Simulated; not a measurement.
# Sc2Al2O2CSb, RPBE with spin-orbit coupling: a self-consistent calculation at fixed positions

Program: an electronic-structure code (development build), plane waves with its own PAW datasets. The cell is a crystal's, with a point defect. It was generated, and needn't be a real material.

## Input

Lengths are in Å, energies in eV and positions fractional. Keys for the starting density, mixing and convergence are left out.

```yaml
crystal:
  lattice:
    - [1.720071, 3.024387, 0.000987]
    - [-1.76695, 3.051452, 0.004449]
    - [0.004967, -2.015614, 10.52452]
  atoms:
    - { symbol: Sc, position: [0.019613, 0.038807, 0.008823] }
    - { symbol: Sc, position: [0.499981, 0.517532, 0.498344] }
    - { symbol: Al, position: [0.77247, 0.757064, 0.21431] }
    - { symbol: Al, position: [0.285321, 0.245068, 0.789051] }
    - { symbol: O, position: [0.187945, 0.193395, 0.600111] }
    - { symbol: O, position: [0.804706, 0.783839, 0.402094] }
    - { symbol: C, position: [0.58737, 0.605731, 0.8548] }
    - { symbol: Sb, position: [0.360823, 0.380678, 0.148718] }
kpoints:
  mp_grid: { grid: [6, 6, 2], shift: [0.0, 0.5, 0.0] }
magnetization:
  noncollinear: true
  spin_orbit: true
scf:
  occupations: { method: fermi_dirac }
hamiltonian:
  pseudopotentials: { kind: paw_fr }
  xc: rpbe
basis:
  ecutwfc: 420
```

## Result

- Free energy: -13244.8398 eV per cell, -1655.6050 eV per atom (its zero depends on the PAW datasets)
- Energy extrapolated to zero smearing: -13244.8166 eV per cell
- Valence electrons: 59
- k-points at the start of the run: 36
- Spin: spinor wavefunctions, with every site's spin moment under 0.01 μB

Electrons near each atom are the smooth valence density's integral over a sphere (radii in Å: Sc 1.40, Al 1.40, O 0.95, C 1.06, Sb 1.40). The spheres may overlap, only waves up to 11 Å⁻¹ are summed, and the values aren't ionic charges.

| Atom | Electrons |
|---|---|
| Sc 1 | 10.17 |
| Sc 2 | 9.48 |
| Al 3 | 3.92 |
| Al 4 | 2.46 |
| O 5 | 5.67 |
| O 6 | 5.70 |
| C 7 | 3.69 |
| Sb 8 | 14.48 |

Long-wave Fourier components of the smooth valence density, as its integral over the cell times exp(-iG·r), in electrons:

| h k l | d, Å | Re | Im |
|---|---|---|---|
| 0 0 1 | 10.526 | 2.62 | -9.00 |
| 0 0 2 | 5.263 | 13.6 | -9.28 |
| 0 0 3 | 3.509 | -10.5 | -3.65 |
| 0 1 0 | 3.031 | -6.04 | -5.24 |
| 1 1 -1 | 3.023 | -6.60 | 1.83 |
| 1 0 0 | 2.990 | -4.52 | -6.25 |
| 0 1 -1 | 2.988 | 5.45 | -8.89 |
| 1 1 0 | 2.984 | 4.40 | 3.10 |
| 1 0 -1 | 2.952 | 5.91 | -6.68 |
| 0 1 1 | 2.843 | 4.70 | -1.20 |
| 1 1 -2 | 2.833 | 4.83 | -5.41 |
| 1 0 1 | 2.807 | 4.08 | -1.42 |
| 0 1 -2 | 2.740 | 17.2 | -2.09 |
| 1 1 1 | 2.739 | 16.4 | 3.62 |

This state isn't known to be the ground state.
